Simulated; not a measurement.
# FeAlF5Cr4Sb2Pt2, a composed functional +U: a self-consistent calculation at fixed positions

Program: an electronic-structure code (development build), plane waves with its own PAW datasets. The cell is a stack of two films. It was generated, and needn't be a real material.

## Input

Lengths are in Å, energies in eV and positions fractional. Keys for the starting density, mixing and convergence are left out.

```yaml
crystal:
  lattice:
    - [5.737971, 0.013539, -0.006992]
    - [-1.061429, 3.305864, 0.004452]
    - [-0.013583, 0.010618, 11.162778]
  atoms:
    - { symbol: Fe, position: [0.722573, 0.618135, 0.220843], spin: 4.0 }
    - { symbol: Al, position: [0.13413, 0.347725, 0.039685] }
    - { symbol: F, position: [0.419682, 0.47811, 0.126951] }
    - { symbol: F, position: [0.025143, 0.778343, 0.309379] }
    - { symbol: F, position: [0.126234, 0.820549, 0.044884] }
    - { symbol: F, position: [0.893716, 0.212194, 0.142712] }
    - { symbol: F, position: [0.549819, 0.04991, 0.291548] }
    - { symbol: Cr, position: [0.619622, 0.763763, 0.396692], spin: -3.0 }
    - { symbol: Cr, position: [0.541068, 0.241997, 0.711195], spin: 3.0 }
    - { symbol: Cr, position: [0.12622, 0.523051, 0.558221], spin: -3.0 }
    - { symbol: Cr, position: [0.042158, 0.001084, 0.868586], spin: 3.0 }
    - { symbol: Sb, position: [0.374284, 0.142845, 0.476638] }
    - { symbol: Sb, position: [0.292551, 0.606146, 0.792337] }
    - { symbol: Pt, position: [0.822859, 0.870504, 0.636182] }
    - { symbol: Pt, position: [0.762046, 0.341032, 0.939779] }
kpoints:
  mp_grid: { grid: [4, 5, 2], shift: [0.5, 0.0, 0.0] }
magnetization:
  spin_polarized: true
scf:
  occupations: { method: fermi_dirac, width: 0.0339 }
hamiltonian:
  pseudopotentials: { kind: paw }
  xc: { exchange: { pbe: 0.73, rpbe: 0.27 }, correlation: lyp }
  hubbard:
    projectors: all-electron-ortho-atomic
    sites:
      - { species: Cr, l: d, u_eff: 6.43 }
      - { species: Fe, l: d, u_eff: 6.04 }
basis:
  ecutwfc: 420
```

## Result

- Free energy: -60555.7458 eV per cell, -4037.0497 eV per atom (its zero depends on the PAW datasets)
- Energy extrapolated to zero smearing: -60555.7419 eV per cell
- Valence electrons: 176
- k-points at the start of the run: 20
- Spin: collinear
- Total spin moment of the cell: about -4.2 μB

Electrons near each atom are the smooth valence density's integral over a sphere (radii in Å: Fe 1.40, Al 1.40, F 0.96, Cr 1.40, Sb 1.40, Pt 1.40). The spheres may overlap, only waves up to 11 Å⁻¹ are summed, and the values aren't ionic charges. The spin moments are the program's own, from other spheres that don't overlap.

| Atom | Electrons | Spin moment, μB |
|---|---|---|
| Fe 1 | 15.74 | 3.26 |
| Al 2 | 4.76 | 0.00 |
| F 3 | 6.78 | 0.03 |
| F 4 | 6.71 | 0.04 |
| F 5 | 6.91 | -0.03 |
| F 6 | 6.83 | 0.03 |
| F 7 | 6.94 | 0.01 |
| Cr 8 | 14.71 | -2.66 |
| Cr 9 | 13.76 | 3.55 |
| Cr 10 | 13.63 | -3.64 |
| Cr 11 | 14.06 | -3.31 |
| Sb 12 | 13.70 | 0.19 |
| Sb 13 | 13.73 | 0.00 |
| Pt 14 | 17.17 | 0.03 |
| Pt 15 | 17.17 | -0.10 |

Long-wave Fourier components of the smooth valence density, as its integral over the cell times exp(-iG·r), in electrons:

| h k l | d, Å | Re | Im |
|---|---|---|---|
| 0 0 1 | 11.163 | -6.38 | 9.83 |
| 0 0 2 | 5.581 | -7.34 | 0.94 |
| 1 0 0 | 5.467 | -1.43 | 17.5 |
| 1 0 -1 | 4.913 | 2.14 | -3.63 |
| 1 0 1 | 4.907 | 32.4 | 16.1 |
| 1 0 -2 | 3.909 | 8.69 | -8.09 |
| 1 0 2 | 3.902 | 17.1 | -19.8 |
| 0 0 3 | 3.721 | -5.03 | 11.2 |
| 1 -1 0 | 3.310 | 8.09 | -11.3 |
| 0 1 0 | 3.308 | -2.95 | 8.63 |
| 1 -1 -1 | 3.176 | -0.65 | 0.57 |
| 0 1 1 | 3.174 | 5.34 | -8.18 |
| 1 -1 1 | 3.171 | -10.4 | -12.7 |
| 0 1 -1 | 3.170 | -21.4 | -16.5 |

This state isn't known to be the ground state.
